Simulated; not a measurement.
# Co4Y2, a composed functional: a self-consistent calculation at fixed positions

Program: an electronic-structure code (development build), plane waves with its own PAW datasets. The cell is a known structure type with other elements put in, at an estimated volume. It was generated, and needn't be a real material.

## Input

Lengths are in Å, energies in eV and positions fractional. Keys for the starting density, mixing and convergence are left out.

```yaml
crystal:
  lattice:
    - [5.107761, 0.0, 0.0]
    - [-2.55388, 4.423451, 0.0]
    - [0.0, -2.948964, 4.187892]
  atoms:
    - { symbol: Co, position: [0.5, 0.0, 0.0] }
    - { symbol: Co, position: [0.0, 0.5, 0.0] }
    - { symbol: Co, position: [0.5, 0.5, 0.0] }
    - { symbol: Co, position: [0.5, 0.0, 0.5] }
    - { symbol: "Y", position: [0.125, 0.25, 0.375] }
    - { symbol: "Y", position: [0.875, 0.75, 0.625] }
kpoints:
  mp_grid: { grid: [4, 5, 4], shift: [0.5, 0.5, 0.0] }
magnetization:
  spin_polarized: false
scf:
  occupations: { method: gaussian, width: 0.0121 }
  lower_state_search: "off"
hamiltonian:
  pseudopotentials: { kind: paw }
  xc: { exchange: r2scan, correlation: pbe }
basis:
  ecutwfc: 500
```

## Result

- Free energy: -28241.1272 eV per cell, -4706.8545 eV per atom (its zero depends on the PAW datasets)
- Energy extrapolated to zero smearing: -28241.1270 eV per cell
- Valence electrons: 90
- k-points at the start of the run: 40
- Spin: not polarised

Electrons near each atom are the smooth valence density's integral over a sphere (radii in Å: Co 1.39, Y 1.40). The spheres may overlap, only waves up to 11 Å⁻¹ are summed, and the values aren't ionic charges.

| Atom | Electrons |
|---|---|
| Co 1 | 16.78 |
| Co 2 | 16.78 |
| Co 3 | 16.78 |
| Co 4 | 16.78 |
| Y 5 | 9.06 |
| Y 6 | 9.06 |

Long-wave Fourier components of the smooth valence density, as its integral over the cell times exp(-iG·r), in electrons:

| h k l | d, Å | Re | Im |
|---|---|---|---|
| 0 0 1 | 4.188 | 18.8 | 0.00 |
| 0 1 -1 | 4.172 | -18.8 | 0.00 |
| 1 -1 0 | 4.172 | -18.8 | 0.00 |
| 1 0 0 | 4.172 | -18.8 | 0.00 |
| 0 1 -2 | 2.561 | -8.47 | 0.00 |
| 1 0 1 | 2.561 | -8.47 | 0.00 |
| 1 -1 -1 | 2.561 | -8.47 | 0.00 |
| 1 1 -1 | 2.554 | 8.45 | 0.00 |
| 1 -2 1 | 2.554 | 8.43 | 0.00 |
| 2 -1 0 | 2.554 | 8.43 | 0.00 |
| 1 -1 2 | 2.185 | -25.3 | 0.00 |
| 0 1 1 | 2.185 | -25.3 | 0.00 |
| 1 0 -2 | 2.185 | -25.3 | 0.00 |
| 1 1 0 | 2.180 | -25.3 | 0.00 |

This state isn't known to be the ground state.
